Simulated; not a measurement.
# H6CdMg2, r2SCAN: a self-consistent calculation at fixed positions

Program: an electronic-structure code (development build), plane waves with its own PAW datasets. The cell is a known structure type with other elements put in, at an estimated volume. It was generated, and needn't be a real material.

## Input

Lengths are in Å, energies in eV and positions fractional. Keys for the starting density, mixing and convergence are left out.

```yaml
crystal:
  lattice:
    - [0.0, 3.360376, 3.360376]
    - [3.360376, 0.0, 3.360376]
    - [3.360376, 3.360376, 0.0]
  atoms:
    - { symbol: H, position: [0.758, 0.242, 0.242] }
    - { symbol: H, position: [0.242, 0.758, 0.242] }
    - { symbol: H, position: [0.242, 0.758, 0.758] }
    - { symbol: H, position: [0.758, 0.242, 0.758] }
    - { symbol: H, position: [0.242, 0.242, 0.758] }
    - { symbol: H, position: [0.758, 0.758, 0.242] }
    - { symbol: Cd, position: [0.0, 0.0, 0.0] }
    - { symbol: Mg, position: [0.25, 0.25, 0.25] }
    - { symbol: Mg, position: [0.75, 0.75, 0.75] }
kpoints:
  mp_grid: { grid: [5, 5, 5], shift: [0.0, 0.0, 0.0] }
magnetization:
  spin_polarized: false
scf:
  occupations: { method: fermi_dirac }
  lower_state_search: "off"
hamiltonian:
  pseudopotentials: { kind: paw }
  xc: r2scan
basis:
  ecutwfc: 500
```

## Result

- Free energy: -12210.2294 eV per cell, -1356.6922 eV per atom (its zero depends on the PAW datasets)
- Energy extrapolated to zero smearing: -12210.2053 eV per cell
- Valence electrons: 46
- k-points at the start of the run: 10
- Spin: not polarised

Electrons near each atom are the smooth valence density's integral over a sphere (radii in Å: H 0.66, Cd 1.40, Mg 1.40). The spheres may overlap, only waves up to 11 Å⁻¹ are summed, and the values aren't ionic charges.

| Atom | Electrons |
|---|---|
| H 1 | 0.73 |
| H 2 | 0.73 |
| H 3 | 0.73 |
| H 4 | 0.73 |
| H 5 | 0.73 |
| H 6 | 0.73 |
| Cd 7 | 20.01 |
| Mg 8 | 8.77 |
| Mg 9 | 8.77 |

Long-wave Fourier components of the smooth valence density, as its integral over the cell times exp(-iG·r), in electrons:

| h k l | d, Å | Re | Im |
|---|---|---|---|
| 0 0 1 | 3.880 | 15.6 | 0.00 |
| 0 1 0 | 3.880 | 15.6 | 0.00 |
| 1 0 0 | 3.880 | 15.6 | 0.00 |
| 1 1 1 | 3.880 | 15.6 | 0.00 |
| 0 1 1 | 3.360 | 1.38 | 0.00 |
| 1 0 1 | 3.360 | 1.38 | 0.00 |
| 1 1 0 | 3.360 | 1.38 | 0.00 |
| 0 1 -1 | 2.376 | 22.5 | 0.00 |
| 1 0 -1 | 2.376 | 22.5 | 0.00 |
| 1 1 2 | 2.376 | 22.5 | 0.00 |
| 1 2 1 | 2.376 | 22.5 | 0.00 |
| 1 -1 0 | 2.376 | 22.5 | 0.00 |
| 2 1 1 | 2.376 | 22.5 | 0.00 |
| 1 2 2 | 2.026 | 9.28 | 0.00 |

This state isn't known to be the ground state.
